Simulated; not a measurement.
# Hg2Cs2Y2Se6S, r2SCAN: a self-consistent calculation at fixed positions

Program: an electronic-structure code (development build), plane waves with its own PAW datasets. The cell is a crystal's, with a point defect. It was generated, and needn't be a real material.

## Input

Lengths are in Å, energies in eV and positions fractional. Keys for the starting density, mixing and convergence are left out.

```yaml
crystal:
  lattice:
    - [4.262514, 0.025387, 0.061878]
    - [2.083643, -7.967968, 0.126596]
    - [-0.16115, 0.132829, -11.205145]
  atoms:
    - { symbol: Hg, position: [0.457341, 0.097547, 0.735337] }
    - { symbol: Hg, position: [0.539133, 0.90391, 0.270295] }
    - { symbol: Cs, position: [0.716014, 0.51274, 0.746412] }
    - { symbol: Cs, position: [0.229941, 0.493751, 0.267513] }
    - { symbol: "Y", position: [0.021238, 0.997074, 0.997905] }
    - { symbol: "Y", position: [0.002931, 0.998908, 0.49608] }
    - { symbol: Se, position: [0.396752, 0.250805, 0.939734] }
    - { symbol: Se, position: [0.647834, 0.749338, 0.46629] }
    - { symbol: Se, position: [0.600848, 0.761768, 0.0316] }
    - { symbol: Se, position: [0.390613, 0.237568, 0.5377] }
    - { symbol: Se, position: [0.058589, 0.871008, 0.733268] }
    - { symbol: Se, position: [0.946511, 0.100685, 0.244152] }
    - { symbol: S, position: [0.813378, 0.427875, 0.034342] }
kpoints:
  mp_grid: { grid: [4, 3, 2], shift: [0.0, 0.0, 0.0] }
magnetization:
  spin_polarized: false
scf:
  occupations: { method: gaussian, width: 0.045 }
  lower_state_search: "off"
hamiltonian:
  pseudopotentials: { kind: paw }
  xc: r2scan
total_charge: -1
basis:
  ecutwfc: 500
```

## Result

- Free energy: -80527.2749 eV per cell, -6194.4058 eV per atom (its zero depends on the PAW datasets)
- Energy extrapolated to zero smearing: -80527.2730 eV per cell
- Valence electrons: 183
- k-points at the start of the run: 14
- Spin: not polarised

Electrons near each atom are the smooth valence density's integral over a sphere (radii in Å: Hg 1.40, Cs 1.40, Y 1.40, Se 1.40, S 1.32). The spheres may overlap, only waves up to 11 Å⁻¹ are summed, and the values aren't ionic charges.

| Atom | Electrons |
|---|---|
| Hg 1 | 18.73 |
| Hg 2 | 18.70 |
| Cs 3 | 6.72 |
| Cs 4 | 6.72 |
| Y 5 | 8.76 |
| Y 6 | 8.76 |
| Se 7 | 15.06 |
| Se 8 | 15.14 |
| Se 9 | 15.06 |
| Se 10 | 15.18 |
| Se 11 | 15.12 |
| Se 12 | 15.15 |
| S 13 | 5.22 |

Long-wave Fourier components of the smooth valence density, as its integral over the cell times exp(-iG·r), in electrons:

| h k l | d, Å | Re | Im |
|---|---|---|---|
| 0 0 1 | 11.199 | -1.32 | 1.79 |
| 0 1 0 | 7.979 | 54.4 | 0.05 |
| 0 1 -1 | 6.573 | -22.2 | -2.50 |
| 0 1 1 | 6.425 | 7.00 | -4.09 |
| 0 0 2 | 5.600 | -3.72 | 0.46 |
| 0 1 -2 | 4.636 | -21.3 | 1.28 |
| 0 1 2 | 4.532 | -22.3 | -1.56 |
| 1 0 0 | 4.130 | -28.9 | 3.80 |
| 1 1 0 | 4.104 | -26.2 | -1.22 |
| 0 2 0 | 3.989 | -11.8 | 3.53 |
| 1 0 -1 | 3.902 | -15.1 | 6.21 |
| 1 1 -1 | 3.897 | 26.3 | -6.01 |
| 1 0 1 | 3.847 | 17.6 | -2.81 |
| 1 1 1 | 3.812 | -14.7 | -7.35 |

This state isn't known to be the ground state.
